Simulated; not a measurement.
# Er2Ir4, PBE: a self-consistent calculation at fixed positions

Program: an electronic-structure code (development build), plane waves with its own PAW datasets. The cell is a known structure type with other elements put in, then strained and with its atoms displaced. It was generated, and needn't be a real material.

## Input

Lengths are in Å, energies in eV and positions fractional. Keys for the starting density, mixing and convergence are left out.

```yaml
crystal:
  lattice:
    - [-0.112913, 3.718256, 3.964405]
    - [3.757561, 0.084579, 3.766913]
    - [3.844558, 3.607761, -0.002418]
  atoms:
    - { symbol: Er, position: [0.001704, 0.985279, 0.007796] }
    - { symbol: Er, position: [0.247994, 0.270066, 0.217348] }
    - { symbol: Ir, position: [0.648282, 0.548301, 0.625308] }
    - { symbol: Ir, position: [0.088149, 0.648911, 0.597146] }
    - { symbol: Ir, position: [0.598137, 0.622506, 0.146383] }
    - { symbol: Ir, position: [0.626882, 0.121091, 0.655834] }
kpoints:
  mp_grid: { grid: [4, 4, 4], shift: [0.0, 0.5, 0.0] }
magnetization:
  spin_polarized: false
scf:
  occupations: { method: fermi_dirac }
  lower_state_search: "off"
hamiltonian:
  pseudopotentials: { kind: paw }
  xc: pbe
basis:
  ecutwfc: 420
```

## Result

- Free energy: -71915.9340 eV per cell, -11985.9890 eV per atom (its zero depends on the PAW datasets)
- Energy extrapolated to zero smearing: -71915.3613 eV per cell
- Valence electrons: 112
- k-points at the start of the run: 32
- Spin: not polarised

Electrons near each atom are the smooth valence density's integral over a sphere (radii in Å: Er 1.40, Ir 1.40). The spheres may overlap, only waves up to 11 Å⁻¹ are summed, and the values aren't ionic charges.

| Atom | Electrons |
|---|---|
| Er 1 | 20.17 |
| Er 2 | 20.11 |
| Ir 3 | 16.37 |
| Ir 4 | 16.10 |
| Ir 5 | 16.18 |
| Ir 6 | 16.39 |

Long-wave Fourier components of the smooth valence density, as its integral over the cell times exp(-iG·r), in electrons:

| h k l | d, Å | Re | Im |
|---|---|---|---|
| 1 0 0 | 4.519 | 1.38 | 2.76 |
| 1 1 1 | 4.353 | -4.35 | 1.49 |
| 0 0 1 | 4.342 | 1.99 | -0.99 |
| 0 1 0 | 4.220 | -4.64 | -1.41 |
| 1 1 0 | 3.859 | 5.17 | 4.13 |
| 0 1 1 | 3.854 | 9.47 | 0.51 |
| 1 0 1 | 3.617 | -8.80 | -5.01 |
| 1 0 -1 | 2.800 | 27.5 | -5.12 |
| 2 1 1 | 2.710 | 27.7 | -3.98 |
| 1 2 1 | 2.659 | 29.3 | -2.33 |
| 1 -1 0 | 2.644 | 25.1 | -6.23 |
| 1 1 2 | 2.631 | 24.8 | 2.01 |
| 0 1 -1 | 2.573 | 23.9 | -4.27 |
| 2 1 0 | 2.383 | 18.9 | 27.6 |

This state isn't known to be the ground state.
